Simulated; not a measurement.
# IYbBi2O4, PBE: a self-consistent calculation at fixed positions

Program: an electronic-structure code (development build), plane waves with its own PAW datasets. The cell is strained, with displaced atoms. It was generated, and needn't be a real material.

## Input

Lengths are in Å, energies in eV and positions fractional. Keys for the starting density, mixing and convergence are left out.

```yaml
crystal:
  lattice:
    - [3.915036, -0.041742, 0.001431]
    - [-0.041742, 3.955435, -0.014757]
    - [0.003526, -0.036361, 9.571064]
  atoms:
    - { symbol: I, position: [0.008963, 0.01681, 0.502598] }
    - { symbol: Yb, position: [0.975311, 0.018204, 0.99329] }
    - { symbol: Bi, position: [0.497323, 0.498516, 0.736361] }
    - { symbol: Bi, position: [0.483092, 0.492946, 0.264692] }
    - { symbol: O, position: [0.520842, 0.987688, 0.866601] }
    - { symbol: O, position: [0.046586, 0.484146, 0.853851] }
    - { symbol: O, position: [0.517235, 0.007773, 0.13668] }
    - { symbol: O, position: [0.015351, 0.522435, 0.132211] }
kpoints:
  mp_grid: { grid: [5, 5, 2], shift: [0.5, 0.5, 0.0] }
magnetization:
  spin_polarized: false
scf:
  occupations: { method: fermi_dirac }
  lower_state_search: "off"
hamiltonian:
  pseudopotentials: { kind: paw }
  xc: pbe
basis:
  ecutwfc: 420
```

## Result

- Free energy: -48373.8800 eV per cell, -6046.7350 eV per atom (its zero depends on the PAW datasets)
- Energy extrapolated to zero smearing: -48373.7449 eV per cell
- Valence electrons: 95
- k-points at the start of the run: 26
- Spin: not polarised

Electrons near each atom are the smooth valence density's integral over a sphere (radii in Å: I 1.40, Yb 1.40, Bi 1.40, O 0.95). The spheres may overlap, only waves up to 11 Å⁻¹ are summed, and the values aren't ionic charges.

| Atom | Electrons |
|---|---|
| I 1 | 15.13 |
| Yb 2 | 22.08 |
| Bi 3 | 12.72 |
| Bi 4 | 12.63 |
| O 5 | 5.66 |
| O 6 | 5.68 |
| O 7 | 5.63 |
| O 8 | 5.62 |

Long-wave Fourier components of the smooth valence density, as its integral over the cell times exp(-iG·r), in electrons:

| h k l | d, Å | Re | Im |
|---|---|---|---|
| 0 0 1 | 9.571 | 19.6 | 1.47 |
| 0 0 2 | 4.785 | 8.37 | 1.22 |
| 0 1 0 | 3.955 | 11.2 | -3.61 |
| 1 0 0 | 3.914 | 11.0 | 0.25 |
| 0 1 -1 | 3.665 | 8.06 | -1.06 |
| 0 1 1 | 3.645 | 8.55 | 0.05 |
| 1 0 1 | 3.624 | 7.37 | 4.20 |
| 1 0 -1 | 3.622 | 7.83 | 2.00 |
| 0 0 3 | 3.190 | -5.26 | 1.78 |
| 0 1 -2 | 3.060 | 42.1 | -3.58 |
| 0 1 2 | 3.037 | 43.2 | -1.39 |
| 1 0 2 | 3.031 | 42.1 | 3.70 |
| 1 0 -2 | 3.029 | 40.8 | 2.45 |
| 1 -1 0 | 2.812 | 22.4 | 7.78 |

This state isn't known to be the ground state.
